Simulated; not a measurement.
# SnLuAu, r2SCAN: a self-consistent calculation at fixed positions

Program: an electronic-structure code (development build), plane waves with its own PAW datasets. The cell is strained, with displaced atoms. It was generated, and needn't be a real material.

## Input

Lengths are in Å, energies in eV and positions fractional. Keys for the starting density, mixing and convergence are left out.

```yaml
crystal:
  lattice:
    - [-0.033464, 3.245244, 3.230582]
    - [3.228031, -0.009331, 3.206449]
    - [3.218884, 3.211964, -0.000184]
  atoms:
    - { symbol: Sn, position: [0.932136, 0.104059, 0.984411] }
    - { symbol: Lu, position: [0.44444, 0.527896, 0.552793] }
    - { symbol: Au, position: [0.214558, 0.276009, 0.332518] }
kpoints:
  mp_grid: { grid: [5, 5, 5], shift: [0.5, 0.0, 0.0] }
magnetization:
  spin_polarized: false
scf:
  occupations: { method: fermi_dirac }
  lower_state_search: "off"
hamiltonian:
  pseudopotentials: { kind: paw }
  xc: r2scan
basis:
  ecutwfc: 500
```

## Result

- Free energy: -33947.5154 eV per cell, -11315.8385 eV per atom (its zero depends on the PAW datasets)
- Energy extrapolated to zero smearing: -33947.5105 eV per cell
- Valence electrons: 58
- k-points at the start of the run: 63
- Spin: not polarised

Electrons near each atom are the smooth valence density's integral over a sphere (radii in Å: Sn 1.40, Lu 1.40, Au 1.40). The spheres may overlap, only waves up to 11 Å⁻¹ are summed, and the values aren't ionic charges.

| Atom | Electrons |
|---|---|
| Sn 1 | 12.53 |
| Lu 2 | 22.99 |
| Au 3 | 18.27 |

Long-wave Fourier components of the smooth valence density, as the integral over the cell of the density times exp(-iG·r), in electrons:

| h k l | d, Å | Re | Im |
|---|---|---|---|
| 1 0 0 | 3.765 | -6.19 | -16.1 |
| 0 1 0 | 3.728 | -13.5 | -16.1 |
| 0 0 1 | 3.714 | -15.3 | -4.79 |
| 1 1 1 | 3.714 | -3.25 | 14.1 |
| 0 1 1 | 3.240 | 13.4 | -5.42 |
| 1 0 1 | 3.233 | 13.5 | 8.29 |
| 1 1 0 | 3.219 | 13.6 | 0.41 |
| 1 -1 0 | 2.304 | 23.3 | 15.9 |
| 1 0 -1 | 2.292 | 23.3 | 16.8 |
| 2 1 1 | 2.289 | 28.2 | 2.46 |
| 1 2 1 | 2.275 | 24.6 | -13.9 |
| 1 1 2 | 2.274 | 23.3 | -13.9 |
| 0 1 -1 | 2.273 | 26.4 | 1.02 |
| 1 -1 -1 | 1.965 | -10.6 | -1.00 |

This state isn't known to be the ground state.
